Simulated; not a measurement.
# F6Rb2KFe, PBE: a self-consistent calculation at fixed positions

Program: an electronic-structure code (development build), plane waves with its own PAW datasets. The cell is a known structure type with other elements put in, at an estimated volume. It was generated, and needn't be a real material.

## Input

Lengths are in Å, energies in eV and positions fractional. Keys for the starting density, mixing and convergence are left out.

```yaml
crystal:
  lattice:
    - [0.0, 4.36531209, 4.36531209]
    - [4.36531209, 0.0, 4.36531209]
    - [4.36531209, 4.36531209, 0.0]
  atoms:
    - { symbol: F, position: [0.78, 0.22, 0.22] }
    - { symbol: F, position: [0.22, 0.78, 0.22] }
    - { symbol: F, position: [0.22, 0.78, 0.78] }
    - { symbol: F, position: [0.78, 0.22, 0.78] }
    - { symbol: F, position: [0.22, 0.22, 0.78] }
    - { symbol: F, position: [0.78, 0.78, 0.22] }
    - { symbol: Rb, position: [0.25, 0.25, 0.25] }
    - { symbol: Rb, position: [0.75, 0.75, 0.75] }
    - { symbol: K, position: [0.5, 0.5, 0.5] }
    - { symbol: Fe, position: [0.0, 0.0, 0.0] }
kpoints:
  mp_grid: { grid: [4, 4, 4], shift: [0.0, 0.0, 0.0] }
magnetization:
  spin_polarized: false
scf:
  occupations: { method: fermi_dirac, width: 0.0582 }
hamiltonian:
  pseudopotentials: { kind: paw }
  xc: pbe
basis:
  ecutwfc: 420
```

## Result

- Free energy: -17411.2498 eV per cell, -1741.1250 eV per atom (its zero depends on the PAW datasets)
- Energy extrapolated to zero smearing: -17411.1733 eV per cell
- Valence electrons: 85
- k-points at the start of the run: 8
- Spin: not polarised

Electrons near each atom are the smooth valence density's integral over a sphere (radii in Å: F 0.96, Rb 1.40, K 1.40, Fe 1.40). The spheres may overlap, only waves up to 11 Å⁻¹ are summed, and the values aren't ionic charges.

| Atom | Electrons |
|---|---|
| F 1 | 6.70 |
| F 2 | 6.70 |
| F 3 | 6.70 |
| F 4 | 6.70 |
| F 5 | 6.70 |
| F 6 | 6.70 |
| Rb 7 | 7.46 |
| Rb 8 | 7.46 |
| K 9 | 7.97 |
| Fe 10 | 16.45 |

Long-wave Fourier components of the smooth valence density, as its integral over the cell times exp(-iG·r), in electrons:

| h k l | d, Å | Re | Im |
|---|---|---|---|
| 0 0 1 | 5.041 | 14.0 | 0.00 |
| 0 1 0 | 5.041 | 14.0 | 0.00 |
| 1 0 0 | 5.041 | 14.0 | 0.00 |
| 1 1 1 | 5.041 | 14.0 | 0.00 |
| 0 1 1 | 4.365 | 21.4 | 0.00 |
| 1 0 1 | 4.365 | 21.4 | 0.00 |
| 1 1 0 | 4.365 | 21.4 | 0.00 |
| 0 1 -1 | 3.087 | 15.6 | 0.00 |
| 1 0 -1 | 3.087 | 15.6 | 0.00 |
| 1 1 2 | 3.087 | 15.6 | 0.00 |
| 1 2 1 | 3.087 | 15.6 | 0.00 |
| 1 -1 0 | 3.087 | 15.6 | 0.00 |
| 2 1 1 | 3.087 | 15.6 | 0.00 |
| 0 1 2 | 2.632 | 4.29 | 0.00 |

This state isn't known to be the ground state.
